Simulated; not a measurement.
# Co2ScSn, PBE: a self-consistent calculation at fixed positions

Program: an electronic-structure code (development build), plane waves with its own PAW datasets. The cell is strained, with displaced atoms. It was generated, and needn't be a real material.

## Input

Lengths are in Å, energies in eV and positions fractional. Keys for the starting density, mixing and convergence are left out.

```yaml
crystal:
  lattice:
    - [0.029769, 3.126397, 2.957471]
    - [3.14166, -0.038758, 3.025998]
    - [3.144047, 3.197311, -0.041145]
  atoms:
    - { symbol: Co, position: [0.232669, 0.206167, 0.288341] }
    - { symbol: Co, position: [0.768561, 0.772469, 0.771947] }
    - { symbol: Sc, position: [0.518934, 0.568003, 0.457215] }
    - { symbol: Sn, position: [0.940358, 0.992617, 0.02208] }
kpoints:
  mp_grid: { grid: [5, 5, 5], shift: [0.5, 0.0, 0.0] }
magnetization:
  spin_polarized: false
scf:
  occupations: { method: fermi_dirac, width: 0.0192 }
  lower_state_search: "off"
hamiltonian:
  pseudopotentials: { kind: paw }
  xc: pbe
basis:
  ecutwfc: 420
```

## Result

- Free energy: -18412.1735 eV per cell, -4603.0434 eV per atom (its zero depends on the PAW datasets)
- Energy extrapolated to zero smearing: -18412.1707 eV per cell
- Valence electrons: 59
- k-points at the start of the run: 63
- Spin: not polarised

Electrons near each atom are the smooth valence density's integral over a sphere (radii in Å: Co 1.39, Sc 1.40, Sn 1.40). The spheres may overlap, only waves up to 11 Å⁻¹ are summed, and the values aren't ionic charges.

| Atom | Electrons |
|---|---|
| Co 1 | 16.86 |
| Co 2 | 16.88 |
| Sc 3 | 10.00 |
| Sn 4 | 12.62 |

Long-wave Fourier components of the smooth valence density, as the integral over the cell of the density times exp(-iG·r), in electrons:

| h k l | d, Å | Re | Im |
|---|---|---|---|
| 0 0 1 | 3.628 | 0.85 | -3.02 |
| 0 1 0 | 3.626 | 8.47 | 3.91 |
| 1 1 1 | 3.564 | -5.35 | 5.55 |
| 1 0 0 | 3.519 | 4.52 | 4.24 |
| 1 0 1 | 3.180 | -10.5 | 8.08 |
| 0 1 1 | 3.128 | -10.4 | 1.30 |
| 1 1 0 | 3.011 | -11.1 | -1.50 |
| 1 1 2 | 2.241 | 30.2 | -5.57 |
| 0 1 -1 | 2.226 | 28.9 | 3.27 |
| 1 -1 0 | 2.218 | 30.7 | 1.83 |
| 1 2 1 | 2.179 | 27.1 | -2.16 |
| 1 0 -1 | 2.159 | 28.9 | 4.84 |
| 2 1 1 | 2.148 | 27.3 | -0.73 |
| 1 0 2 | 1.928 | 1.21 | -1.00 |

This state isn't known to be the ground state. Spin polarisation was switched off, and a magnetic state may lie much lower.
